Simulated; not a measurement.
# Cs2NaVCl6, r2SCAN: a self-consistent calculation at fixed positions

Program: an electronic-structure code (development build), plane waves with its own PAW datasets. The cell is a slab in vacuum. It was generated, and needn't be a real material.

## Input

Lengths are in Å, energies in eV and positions fractional. Keys for the starting density, mixing and convergence are left out.

```yaml
crystal:
  lattice:
    - [7.606072, 0.0, 0.0]
    - [4.155075, -6.276147, 0.0]
    - [0.0, 0.0, 21.40368453]
  atoms:
    - { symbol: Cs, position: [0.331187, 0.387125, 0.45922216] }
    - { symbol: Cs, position: [0.054207, 0.025075, 0.59816483] }
    - { symbol: Na, position: [0.70418, 0.696437, 0.5353908] }
    - { symbol: V, position: [0.014485, 0.030509, 0.39712789] }
    - { symbol: Cl, position: [0.51022, 0.048004, 0.60287211] }
    - { symbol: Cl, position: [0.868609, 0.876115, 0.46797016] }
    - { symbol: Cl, position: [0.862604, 0.3697, 0.46396726] }
    - { symbol: Cl, position: [0.53736, 0.485049, 0.59604115] }
    - { symbol: Cl, position: [0.114949, 0.419047, 0.60153547] }
    - { symbol: Cl, position: [0.366751, 0.880946, 0.45731129] }
kpoints:
  mp_grid: { grid: [3, 3, 1], shift: [0.5, 0.0, 0.0] }
magnetization:
  spin_polarized: true
scf:
  occupations: { method: fermi_dirac }
hamiltonian:
  pseudopotentials: { kind: paw }
  xc: r2scan
efield:
  axis: 3
  dipole_correction: true
basis:
  ecutwfc: 500
```

## Result

- Free energy: -22291.9809 eV per cell, -2229.1981 eV per atom (its zero depends on the PAW datasets)
- Energy extrapolated to zero smearing: -22291.9348 eV per cell
- Valence electrons: 82
- k-points at the start of the run: 5
- Spin: collinear
- Total spin moment of the cell: about 2.1 μB

Electrons near each atom are the smooth valence density's integral over a sphere (radii in Å: Cs 1.40, Na 1.40, V 1.40, Cl 1.28). The spheres may overlap, only waves up to 11 Å⁻¹ are summed, and the values aren't ionic charges. The spin moments are the program's own, from other spheres that don't overlap.

| Atom | Electrons | Spin moment, μB |
|---|---|---|
| Cs 1 | 6.67 | 0.00 |
| Cs 2 | 6.68 | 0.00 |
| Na 3 | 8.31 | -0.01 |
| V 4 | 11.57 | 2.58 |
| Cl 5 | 6.07 | -0.40 |
| Cl 6 | 6.21 | -0.02 |
| Cl 7 | 6.20 | -0.03 |
| Cl 8 | 6.15 | -0.12 |
| Cl 9 | 6.07 | -0.40 |
| Cl 10 | 6.19 | -0.03 |

Long-wave Fourier components of the smooth valence density, as the integral over the cell of the density times exp(-iG·r), in electrons:

| h k l | d, Å | Re | Im |
|---|---|---|---|
| 0 0 1 | 21.404 | -71.6 | 4.78 |
| 0 0 2 | 10.702 | 45.2 | -5.83 |
| 0 0 3 | 7.135 | -14.2 | 1.93 |
| 1 1 0 | 6.665 | 3.95 | -8.17 |
| 1 1 1 | 6.364 | -2.84 | -0.50 |
| 1 1 -1 | 6.364 | -1.33 | 15.1 |
| 1 0 0 | 6.342 | 8.31 | 1.08 |
| 0 1 0 | 6.276 | 8.77 | -1.24 |
| 1 0 1 | 6.081 | -6.81 | -9.95 |
| 1 0 -1 | 6.081 | -6.01 | 5.63 |
| 0 1 1 | 6.023 | -5.66 | -6.77 |
| 0 1 -1 | 6.023 | -7.10 | 6.15 |
| 1 1 2 | 5.657 | -1.75 | 7.41 |
| 1 1 -2 | 5.657 | -3.43 | -17.4 |

This state isn't known to be the ground state.
